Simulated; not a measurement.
# K6B2P4, PBE: a self-consistent calculation at fixed positions

Program: an electronic-structure code (development build), plane waves with its own PAW datasets. The cell is a slab in vacuum. It was generated, and needn't be a real material.

## Input

Lengths are in Å, energies in eV and positions fractional. Keys for the starting density, mixing and convergence are left out.

```yaml
crystal:
  lattice:
    - [9.033148, 0.0, 0.0]
    - [1.67098, 6.21091, 0.0]
    - [0.0, 0.0, 15.155631]
  atoms:
    - { symbol: K, position: [0.557534, 0.135747, 0.10064] }
    - { symbol: K, position: [0.143356, 0.739177, 0.335159] }
    - { symbol: K, position: [0.635942, 0.828896, 0.308083] }
    - { symbol: K, position: [0.048991, 0.251567, 0.069198] }
    - { symbol: B, position: [0.805187, 0.727639, 0.125983] }
    - { symbol: B, position: [0.380936, 0.266557, 0.300472] }
    - { symbol: K, position: [0.866349, 0.34745, 0.278654] }
    - { symbol: K, position: [0.320819, 0.661227, 0.145257] }
    - { symbol: P, position: [0.66909, 0.590696, 0.062904] }
    - { symbol: P, position: [0.930082, 0.863881, 0.162653] }
    - { symbol: P, position: [0.522122, 0.395366, 0.348786] }
    - { symbol: P, position: [0.253693, 0.156111, 0.248783] }
kpoints:
  mp_grid: { grid: [2, 3, 1], shift: [0.5, 0.5, 0.0] }
magnetization:
  spin_polarized: false
scf:
  occupations: { method: fermi_dirac }
  lower_state_search: "off"
hamiltonian:
  pseudopotentials: { kind: paw }
  xc: pbe
basis:
  ecutwfc: 420
```

## Result

- Free energy: -12563.5283 eV per cell, -1046.9607 eV per atom (its zero depends on the PAW datasets)
- Energy extrapolated to zero smearing: -12563.5258 eV per cell
- Valence electrons: 80
- k-points at the start of the run: 3
- Spin: not polarised

Electrons near each atom are the smooth valence density's integral over a sphere (radii in Å: K 1.40, B 1.15, P 1.39). The spheres may overlap, only waves up to 11 Å⁻¹ are summed, and the values aren't ionic charges.

| Atom | Electrons |
|---|---|
| K 1 | 7.83 |
| K 2 | 7.82 |
| K 3 | 7.83 |
| K 4 | 7.81 |
| B 5 | 3.00 |
| B 6 | 3.09 |
| K 7 | 7.83 |
| K 8 | 7.83 |
| P 9 | 4.42 |
| P 10 | 4.79 |
| P 11 | 4.54 |
| P 12 | 4.79 |

Long-wave Fourier components of the smooth valence density, as the integral over the cell of the density times exp(-iG·r), in electrons:

| h k l | d, Å | Re | Im |
|---|---|---|---|
| 0 0 1 | 15.156 | 16.5 | -59.7 |
| 1 0 0 | 8.723 | -2.44 | 1.87 |
| 0 0 2 | 7.578 | -18.9 | -10.5 |
| 1 0 1 | 7.560 | 1.50 | 4.32 |
| 1 0 -1 | 7.560 | 1.18 | 0.87 |
| 0 1 0 | 6.211 | -2.85 | 0.50 |
| 1 1 0 | 5.825 | -0.40 | -1.02 |
| 0 1 1 | 5.747 | 3.49 | -2.97 |
| 0 1 -1 | 5.747 | -1.19 | -5.88 |
| 1 0 2 | 5.721 | 0.22 | 0.67 |
| 1 0 -2 | 5.721 | -0.88 | 2.50 |
| 1 1 1 | 5.437 | -2.24 | -4.25 |
| 1 1 -1 | 5.437 | -3.99 | -3.85 |
| 0 0 3 | 5.052 | 11.1 | -8.24 |

This state isn't known to be the ground state.
